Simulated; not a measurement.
# INi, r2SCAN: a self-consistent calculation at fixed positions

Program: an electronic-structure code (development build), plane waves with its own PAW datasets. The cell is a known structure type with other elements put in, at an estimated volume. It was generated, and needn't be a real material.

## Input

Lengths are in Å, energies in eV and positions fractional. Keys for the starting density, mixing and convergence are left out.

```yaml
crystal:
  lattice:
    - [0.0, 2.859413, 2.859413]
    - [2.859413, 0.0, 2.859413]
    - [2.859413, 2.859413, 0.0]
  atoms:
    - { symbol: I, position: [0.0, 0.0, 0.0] }
    - { symbol: Ni, position: [0.5, 0.5, 0.5] }
kpoints:
  mp_grid: { grid: [5, 5, 5], shift: [0.0, 0.0, 0.0] }
magnetization:
  spin_polarized: false
scf:
  occupations: { method: gaussian, width: 0.01 }
  lower_state_search: "off"
hamiltonian:
  pseudopotentials: { kind: paw }
  xc: r2scan
basis:
  ecutwfc: 500
```

## Result

- Free energy: -13372.5634 eV per cell, -6686.2817 eV per atom (its zero depends on the PAW datasets)
- Energy extrapolated to zero smearing: -13372.5628 eV per cell
- Valence electrons: 35
- k-points at the start of the run: 10
- Spin: not polarised

Electrons near each atom are the smooth valence density's integral over a sphere (radii in Å: I 1.40, Ni 1.38). The spheres may overlap, only waves up to 11 Å⁻¹ are summed, and the values aren't ionic charges.

| Atom | Electrons |
|---|---|
| I 1 | 15.03 |
| Ni 2 | 17.23 |

Long-wave Fourier components of the smooth valence density, as its integral over the cell times exp(-iG·r), in electrons:

| h k l | d, Å | Re | Im |
|---|---|---|---|
| 0 0 1 | 3.302 | -3.33 | 0.00 |
| 0 1 0 | 3.302 | -3.33 | 0.00 |
| 1 0 0 | 3.302 | -3.33 | 0.00 |
| 1 1 1 | 3.302 | -3.33 | 0.00 |
| 0 1 1 | 2.859 | 23.0 | 0.00 |
| 1 0 1 | 2.859 | 23.0 | 0.00 |
| 1 1 0 | 2.859 | 23.0 | 0.00 |
| 0 1 -1 | 2.022 | 17.2 | 0.00 |
| 1 0 -1 | 2.022 | 17.2 | 0.00 |
| 1 1 2 | 2.022 | 17.2 | 0.00 |
| 1 2 1 | 2.022 | 17.2 | 0.00 |
| 1 -1 0 | 2.022 | 17.2 | 0.00 |
| 2 1 1 | 2.022 | 17.2 | 0.00 |
| 0 1 2 | 1.724 | -4.04 | 0.00 |

This state isn't known to be the ground state.
